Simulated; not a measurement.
# KTbS2, r2SCAN: a self-consistent calculation at fixed positions

Program: an electronic-structure code (development build), plane waves with its own PAW datasets. The cell is strained, with displaced atoms. It was generated, and needn't be a real material.

## Input

Lengths are in Å, energies in eV and positions fractional. Keys for the starting density, mixing and convergence are left out.

```yaml
crystal:
  lattice:
    - [4.146395, -0.024407, -0.064244]
    - [-2.094335, 3.708836, -0.099011]
    - [-2.195897, 0.971828, 7.236527]
  atoms:
    - { symbol: K, position: [0.009257, 0.027217, 0.979308] }
    - { symbol: Tb, position: [0.502969, 0.521259, 0.488205] }
    - { symbol: S, position: [0.210128, 0.724141, 0.72324] }
    - { symbol: S, position: [0.723122, 0.223508, 0.27772] }
kpoints:
  mp_grid: { grid: [5, 5, 3], shift: [0.0, 0.0, 0.0] }
magnetization:
  spin_polarized: true
scf:
  occupations: { method: fermi_dirac, width: 0.0123 }
hamiltonian:
  pseudopotentials: { kind: paw }
  xc: r2scan
basis:
  ecutwfc: 500
```

## Result

- Free energy: -13319.2740 eV per cell, -3329.8185 eV per atom (its zero depends on the PAW datasets)
- Energy extrapolated to zero smearing: -13319.2740 eV per cell
- Valence electrons: 40
- k-points at the start of the run: 38
- Spin: collinear
- Total spin moment of the cell: about 6.0 μB

Electrons near each atom are the smooth valence density's integral over a sphere (radii in Å: K 1.40, Tb 1.40, S 1.32). The spheres may overlap, only waves up to 11 Å⁻¹ are summed, and the values aren't ionic charges. The spin moments are the program's own, from other spheres that don't overlap.

| Atom | Electrons | Spin moment, μB |
|---|---|---|
| K 1 | 7.87 | 0.00 |
| Tb 2 | 16.53 | 5.94 |
| S 3 | 5.35 | -0.01 |
| S 4 | 5.35 | -0.01 |

Long-wave Fourier components of the smooth valence density, as its integral over the cell times exp(-iG·r), in electrons:

| h k l | d, Å | Re | Im |
|---|---|---|---|
| 0 0 1 | 7.231 | -10.9 | -0.20 |
| 0 1 0 | 3.682 | -7.12 | 0.75 |
| 0 0 2 | 3.616 | 11.8 | 3.47 |
| 1 -1 -1 | 3.580 | -6.12 | -0.58 |
| 1 0 0 | 3.509 | -6.68 | -0.03 |
| 1 0 -1 | 3.477 | 11.7 | -3.69 |
| 1 -1 0 | 3.454 | 11.5 | 1.78 |
| 0 1 1 | 3.417 | 11.7 | -2.04 |
| 0 1 -1 | 3.160 | 22.5 | -3.04 |
| 1 -1 -2 | 3.008 | 21.6 | -0.85 |
| 1 0 1 | 2.911 | 20.9 | 2.00 |
| 1 0 -2 | 2.858 | -4.86 | 0.68 |
| 1 -1 1 | 2.797 | -5.04 | -0.87 |
| 0 1 2 | 2.714 | -4.53 | 0.51 |

This state isn't known to be the ground state. An open f shell has many self-consistent states, and a run often ends in a higher one.
